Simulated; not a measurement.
# I6YCs2Na, r2SCAN: a self-consistent calculation at fixed positions

Program: an electronic-structure code (development build), plane waves with its own PAW datasets. The cell is a known structure type with other elements put in, at an estimated volume. It was generated, and needn't be a real material.

## Input

Lengths are in Å, energies in eV and positions fractional. Keys for the starting density, mixing and convergence are left out.

```yaml
crystal:
  lattice:
    - [0.0, 5.616575, 5.616575]
    - [5.616575, 0.0, 5.616575]
    - [5.616575, 5.616575, 0.0]
  atoms:
    - { symbol: I, position: [0.75, 0.25, 0.25] }
    - { symbol: I, position: [0.25, 0.75, 0.25] }
    - { symbol: I, position: [0.25, 0.75, 0.75] }
    - { symbol: I, position: [0.75, 0.25, 0.75] }
    - { symbol: I, position: [0.25, 0.25, 0.75] }
    - { symbol: I, position: [0.75, 0.75, 0.25] }
    - { symbol: "Y", position: [0.0, 0.0, 0.0] }
    - { symbol: Cs, position: [0.25, 0.25, 0.25] }
    - { symbol: Cs, position: [0.75, 0.75, 0.75] }
    - { symbol: Na, position: [0.5, 0.5, 0.5] }
kpoints:
  mp_grid: { grid: [3, 3, 3], shift: [0.0, 0.0, 0.0] }
magnetization:
  spin_polarized: false
scf:
  occupations: { method: gaussian, width: 0.058 }
  lower_state_search: "off"
hamiltonian:
  pseudopotentials: { kind: paw }
  xc: r2scan
basis:
  ecutwfc: 500
```

## Result

- Free energy: -61903.3009 eV per cell, -6190.3301 eV per atom (its zero depends on the PAW datasets)
- Energy extrapolated to zero smearing: -61903.3009 eV per cell
- Valence electrons: 140
- k-points at the start of the run: 4
- Spin: not polarised

Electrons near each atom are the smooth valence density's integral over a sphere (radii in Å: I 1.40, Y 1.40, Cs 1.40, Na 1.40). The spheres may overlap, only waves up to 11 Å⁻¹ are summed, and the values aren't ionic charges.

| Atom | Electrons |
|---|---|
| I 1 | 15.26 |
| I 2 | 15.26 |
| I 3 | 15.26 |
| I 4 | 15.26 |
| I 5 | 15.26 |
| I 6 | 15.26 |
| Y 7 | 9.05 |
| Cs 8 | 6.68 |
| Cs 9 | 6.68 |
| Na 10 | 8.55 |

Long-wave Fourier components of the smooth valence density, as its integral over the cell times exp(-iG·r), in electrons:

| h k l | d, Å | Re | Im |
|---|---|---|---|
| 0 0 1 | 6.486 | 0.78 | 0.00 |
| 0 1 0 | 6.486 | 0.78 | 0.00 |
| 1 0 0 | 6.486 | 0.78 | 0.00 |
| 1 1 1 | 6.486 | 0.78 | 0.00 |
| 0 1 1 | 5.617 | 32.7 | 0.00 |
| 1 0 1 | 5.617 | 32.7 | 0.00 |
| 1 1 0 | 5.617 | 32.7 | 0.00 |
| 0 1 -1 | 3.971 | -1.58 | 0.00 |
| 1 0 -1 | 3.971 | -1.58 | 0.00 |
| 1 1 2 | 3.971 | -1.58 | 0.00 |
| 1 2 1 | 3.971 | -1.58 | 0.00 |
| 1 -1 0 | 3.971 | -1.58 | 0.00 |
| 2 1 1 | 3.971 | -1.58 | 0.00 |
| 0 1 2 | 3.387 | -1.04 | 0.00 |

This state isn't known to be the ground state.
